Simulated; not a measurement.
# Hg3Ge2S8K2, PBE: a self-consistent calculation at fixed positions

Program: an electronic-structure code (development build), plane waves with its own PAW datasets. The cell is strained, with displaced atoms. It was generated, and needn't be a real material.

## Input

Lengths are in Å, energies in eV and positions fractional. Keys for the starting density, mixing and convergence are left out.

```yaml
crystal:
  lattice:
    - [4.882157, 4.267261, -0.018853]
    - [4.685736, -4.04185, 0.131885]
    - [0.665588, 0.192014, -9.529547]
  atoms:
    - { symbol: Hg, position: [0.630344, 0.357085, 0.505104] }
    - { symbol: Hg, position: [0.161913, 0.857211, 0.487408] }
    - { symbol: Hg, position: [0.484203, 0.537291, 0.99637] }
    - { symbol: Ge, position: [0.108176, 0.444233, 0.286701] }
    - { symbol: Ge, position: [0.558021, 0.894079, 0.725704] }
    - { symbol: S, position: [0.210029, 0.283109, 0.470071] }
    - { symbol: S, position: [0.713265, 0.792571, 0.536212] }
    - { symbol: S, position: [0.252163, 0.277073, 0.085525] }
    - { symbol: S, position: [0.711699, 0.744955, 0.933325] }
    - { symbol: S, position: [0.775926, 0.400825, 0.252403] }
    - { symbol: S, position: [0.605465, 0.248118, 0.729286] }
    - { symbol: S, position: [0.167976, 0.749851, 0.2527] }
    - { symbol: S, position: [0.248906, 0.832142, 0.737401] }
    - { symbol: K, position: [0.657568, 0.940139, 0.231051] }
    - { symbol: K, position: [0.075657, 0.378384, 0.785716] }
kpoints:
  mp_grid: { grid: [3, 3, 2], shift: [0.0, 0.0, 0.0] }
magnetization:
  spin_polarized: false
scf:
  occupations: { method: fermi_dirac }
  lower_state_search: "off"
hamiltonian:
  pseudopotentials: { kind: paw }
  xc: pbe
basis:
  ecutwfc: 420
```

## Result

- Free energy: -60328.4404 eV per cell, -4021.8960 eV per atom (its zero depends on the PAW datasets)
- Energy extrapolated to zero smearing: -60328.4404 eV per cell
- Valence electrons: 154
- k-points at the start of the run: 10
- Spin: not polarised

Electrons near each atom are the smooth valence density's integral over a sphere (radii in Å: Hg 1.40, Ge 1.40, S 1.32, K 1.40). The spheres may overlap, only waves up to 11 Å⁻¹ are summed, and the values aren't ionic charges.

| Atom | Electrons |
|---|---|
| Hg 1 | 18.66 |
| Hg 2 | 18.62 |
| Hg 3 | 18.79 |
| Ge 4 | 13.76 |
| Ge 5 | 13.57 |
| S 6 | 5.44 |
| S 7 | 5.46 |
| S 8 | 5.33 |
| S 9 | 5.54 |
| S 10 | 5.33 |
| S 11 | 5.50 |
| S 12 | 5.63 |
| S 13 | 5.47 |
| K 14 | 7.84 |
| K 15 | 7.84 |

Long-wave Fourier components of the smooth valence density, as its integral over the cell times exp(-iG·r), in electrons:

| h k l | d, Å | Re | Im |
|---|---|---|---|
| 0 0 1 | 9.532 | -23.5 | -0.86 |
| 1 0 0 | 6.406 | -21.6 | -5.87 |
| 0 1 0 | 6.128 | -19.7 | 6.39 |
| 1 0 1 | 5.489 | -22.2 | -17.8 |
| 0 1 1 | 5.176 | -22.8 | 17.6 |
| 1 0 -1 | 5.160 | -6.55 | 20.4 |
| 0 1 -1 | 5.134 | -10.5 | -10.4 |
| 1 1 0 | 4.773 | 9.08 | -1.38 |
| 0 0 2 | 4.766 | 9.99 | 2.79 |
| 1 1 1 | 4.368 | -3.12 | -2.83 |
| 1 1 -1 | 4.174 | -23.0 | -1.85 |
| 1 -1 0 | 4.149 | -5.06 | 2.15 |
| 1 0 2 | 3.952 | -10.5 | 10.6 |
| 1 -1 1 | 3.857 | 22.8 | 30.1 |

This state isn't known to be the ground state.
